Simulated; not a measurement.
# Mo4Se8H, r2SCAN: a self-consistent calculation at fixed positions

Program: an electronic-structure code (development build), plane waves with its own PAW datasets. The cell is a known structure type with other elements put in, at an estimated volume. It was generated, and needn't be a real material.

## Input

Lengths are in Å, energies in eV and positions fractional. Keys for the starting density, mixing and convergence are left out.

```yaml
crystal:
  lattice:
    - [0.0, 7.10026619, 0.0]
    - [3.58060009, -3.5501331, 5.04245964]
    - [3.58060009, 3.5501331, -5.04245964]
  atoms:
    - { symbol: Mo, position: [0.699, 0.893, 0.107] }
    - { symbol: Mo, position: [0.087, 0.893, 0.107] }
    - { symbol: Mo, position: [0.098, 0.888, 0.692] }
    - { symbol: Mo, position: [0.098, 0.308, 0.112] }
    - { symbol: Se, position: [0.4036, 0.14, 0.86] }
    - { symbol: Se, position: [0.8764, 0.14, 0.86] }
    - { symbol: Se, position: [0.863, 0.144, 0.418] }
    - { symbol: Se, position: [0.863, 0.582, 0.856] }
    - { symbol: Se, position: [0.9174, 0.637, 0.363] }
    - { symbol: Se, position: [0.3566, 0.637, 0.363] }
    - { symbol: Se, position: [0.369, 0.646, 0.908] }
    - { symbol: Se, position: [0.369, 0.092, 0.354] }
    - { symbol: H, position: [0.5, 0.5, 0.5] }
kpoints:
  mp_grid: { grid: [3, 3, 3], shift: [0.0, 0.5, 0.5] }
magnetization:
  spin_polarized: false
scf:
  occupations: { method: fermi_dirac }
  lower_state_search: "off"
hamiltonian:
  pseudopotentials: { kind: paw }
  xc: r2scan
basis:
  ecutwfc: 500
```

## Result

- Free energy: -63716.6637 eV per cell, -4901.2818 eV per atom (its zero depends on the PAW datasets)
- Energy extrapolated to zero smearing: -63716.5314 eV per cell
- Valence electrons: 185
- k-points at the start of the run: 8
- Spin: not polarised

Electrons near each atom are the smooth valence density's integral over a sphere (radii in Å: Mo 1.40, Se 1.40, H 0.66). The spheres may overlap, only waves up to 11 Å⁻¹ are summed, and the values aren't ionic charges.

| Atom | Electrons |
|---|---|
| Mo 1 | 12.80 |
| Mo 2 | 12.80 |
| Mo 3 | 12.84 |
| Mo 4 | 12.84 |
| Se 5 | 15.28 |
| Se 6 | 15.28 |
| Se 7 | 15.33 |
| Se 8 | 15.33 |
| Se 9 | 15.08 |
| Se 10 | 15.08 |
| Se 11 | 15.00 |
| Se 12 | 15.00 |
| H 13 | 0.43 |

Long-wave Fourier components of the smooth valence density, as its integral over the cell times exp(-iG·r), in electrons:

| h k l | d, Å | Re | Im |
|---|---|---|---|
| 0 0 1 | 5.839 | 21.5 | -10.2 |
| 0 1 0 | 5.839 | 21.5 | 10.2 |
| 1 0 0 | 5.806 | 25.7 | -10.0 |
| 1 -1 1 | 5.806 | 25.7 | 10.0 |
| 0 1 -1 | 5.043 | -2.15 | 1.15 |
| 1 0 1 | 5.042 | -3.39 | 0.00 |
| 1 -1 0 | 5.042 | -3.39 | 0.00 |
| 0 1 1 | 3.581 | 6.03 | 0.00 |
| 1 0 -1 | 3.565 | 5.63 | -0.27 |
| 1 1 0 | 3.565 | 5.63 | -0.27 |
| 1 -2 1 | 3.565 | 5.63 | 0.27 |
| 1 -1 2 | 3.565 | 5.63 | 0.27 |
| 2 -1 1 | 3.550 | 7.11 | 0.00 |
| 1 0 2 | 3.048 | -5.14 | -9.28 |

This state isn't known to be the ground state.
